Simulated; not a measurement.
# ScB2, a composed functional: a self-consistent calculation at fixed positions

Program: an electronic-structure code (development build), plane waves with its own PAW datasets. The cell is strained, with displaced atoms. It was generated, and needn't be a real material.

## Input

Lengths are in Å, energies in eV and positions fractional. Keys for the starting density, mixing and convergence are left out.

```yaml
crystal:
  lattice:
    - [1.599327, 2.770922, 0.019689]
    - [-1.631299, 2.789381, 0.003199]
    - [0.018427, 0.014766, 3.53658]
  atoms:
    - { symbol: Sc, position: [0.027294, 0.94977, 0.962278] }
    - { symbol: B, position: [0.328243, 0.375726, 0.446062] }
    - { symbol: B, position: [0.653371, 0.651374, 0.53649] }
kpoints:
  mp_grid: { grid: [4, 4, 3], shift: [0, 0, 0] }
magnetization:
  spin_polarized: false
scf:
  occupations: { method: fermi_dirac, width: 0.0336 }
hamiltonian:
  pseudopotentials: { kind: paw }
  xc:
    exchange: pbe
    correlation: pbe
    exx: [{ coeff: 0.195, omega: 1.052 }, { coeff: 0.045 }]
basis:
  ecutwfc: 420
```

## Result

The hybrid ran on the mesh above. Its free energy and density were then corrected to a 6×6×5 mesh, by adding the change that a PBE run showed between the two meshes.

- Free energy: -2449.7550 eV per cell, -816.5850 eV per atom (its zero depends on the PAW datasets)
- Valence electrons: 17
- k-points at the start of the run: 26
- Spin: not polarised

Electrons near each atom are the smooth valence density's integral over a sphere (radii in Å: Sc 1.40, B 1.15). The spheres may overlap, only waves up to 11 Å⁻¹ are summed, and the values aren't ionic charges.

| Atom | Electrons |
|---|---|
| Sc 1 | 9.88 |
| B 2 | 3.05 |
| B 3 | 3.08 |

Long-wave Fourier components of the smooth valence density, as its integral over the cell times exp(-iG·r), in electrons:

| h k l | d, Å | Re | Im |
|---|---|---|---|
| 0 0 1 | 3.536 | 3.69 | 1.54 |
| 0 1 0 | 2.807 | 3.99 | 2.02 |
| 1 1 0 | 2.780 | 5.08 | 0.88 |
| 1 0 0 | 2.779 | 4.49 | -1.10 |
| 0 1 -1 | 2.204 | 5.84 | 0.17 |
| 1 0 1 | 2.199 | 4.93 | 0.34 |
| 1 1 1 | 2.195 | 5.02 | 1.71 |
| 0 1 1 | 2.194 | 4.47 | 2.36 |
| 1 1 -1 | 2.177 | 4.48 | -0.41 |
| 1 0 -1 | 2.171 | 5.17 | -1.76 |
| 0 0 2 | 1.768 | 3.36 | 1.53 |
| 1 2 0 | 1.616 | 2.66 | 1.22 |
| 1 -1 0 | 1.615 | 2.71 | -1.26 |
| 2 1 0 | 1.600 | 2.84 | -0.07 |

This state isn't known to be the ground state.
